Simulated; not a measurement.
# O6WBa2Ni, r2SCAN: a self-consistent calculation at fixed positions

Program: an electronic-structure code (development build), plane waves with its own PAW datasets. The cell matches entry 1537303 of the Crystallography Open Database, at 1.016 times its volume per atom.

## Input

Lengths are in Å, energies in eV and positions fractional. Keys for the starting density, mixing and convergence are left out.

```yaml
crystal:
  lattice:
    - [0.0, 4.05415548, 4.05415548]
    - [4.05415548, 0.0, 4.05415548]
    - [4.05415548, 4.05415548, 0.0]
  atoms:
    - { symbol: O, position: [0.77, 0.23, 0.23] }
    - { symbol: O, position: [0.23, 0.77, 0.23] }
    - { symbol: O, position: [0.23, 0.77, 0.77] }
    - { symbol: O, position: [0.77, 0.23, 0.77] }
    - { symbol: O, position: [0.23, 0.23, 0.77] }
    - { symbol: O, position: [0.77, 0.77, 0.23] }
    - { symbol: W, position: [0.0, 0.0, 0.0] }
    - { symbol: Ba, position: [0.25, 0.25, 0.25] }
    - { symbol: Ba, position: [0.75, 0.75, 0.75] }
    - { symbol: Ni, position: [0.5, 0.5, 0.5] }
kpoints:
  mp_grid: { grid: [4, 4, 4], shift: [0.0, 0.0, 0.0] }
magnetization:
  spin_polarized: false
scf:
  occupations: { method: fermi_dirac }
  lower_state_search: "off"
hamiltonian:
  pseudopotentials: { kind: paw }
  xc: r2scan
basis:
  ecutwfc: 500
```

## Result

- Free energy: -31591.4896 eV per cell, -3159.1490 eV per atom (its zero depends on the PAW datasets)
- Energy extrapolated to zero smearing: -31591.3953 eV per cell
- Valence electrons: 88
- k-points at the start of the run: 8
- Spin: not polarised

Electrons near each atom are the smooth valence density's integral over a sphere (radii in Å: O 0.95, W 1.40, Ba 1.40, Ni 1.38). The spheres may overlap, only waves up to 11 Å⁻¹ are summed, and the values aren't ionic charges.

| Atom | Electrons |
|---|---|
| O 1 | 5.80 |
| O 2 | 5.80 |
| O 3 | 5.80 |
| O 4 | 5.80 |
| O 5 | 5.80 |
| O 6 | 5.80 |
| W 7 | 14.16 |
| Ba 8 | 7.40 |
| Ba 9 | 7.40 |
| Ni 10 | 17.21 |

Long-wave Fourier components of the smooth valence density, as its integral over the cell times exp(-iG·r), in electrons:

| h k l | d, Å | Re | Im |
|---|---|---|---|
| 0 0 1 | 4.681 | -1.45 | 0.00 |
| 0 1 0 | 4.681 | -1.45 | 0.00 |
| 1 0 0 | 4.681 | -1.45 | 0.00 |
| 1 1 1 | 4.681 | -1.45 | 0.00 |
| 0 1 1 | 4.054 | 24.5 | 0.00 |
| 1 0 1 | 4.054 | 24.5 | 0.00 |
| 1 1 0 | 4.054 | 24.5 | 0.00 |
| 0 1 -1 | 2.867 | 18.0 | 0.00 |
| 1 0 -1 | 2.867 | 18.0 | 0.00 |
| 1 1 2 | 2.867 | 18.0 | 0.00 |
| 1 2 1 | 2.867 | 18.0 | 0.00 |
| 1 -1 0 | 2.867 | 18.0 | 0.00 |
| 2 1 1 | 2.867 | 18.0 | 0.00 |
| 0 1 2 | 2.445 | -7.55 | 0.00 |

This state isn't known to be the ground state.
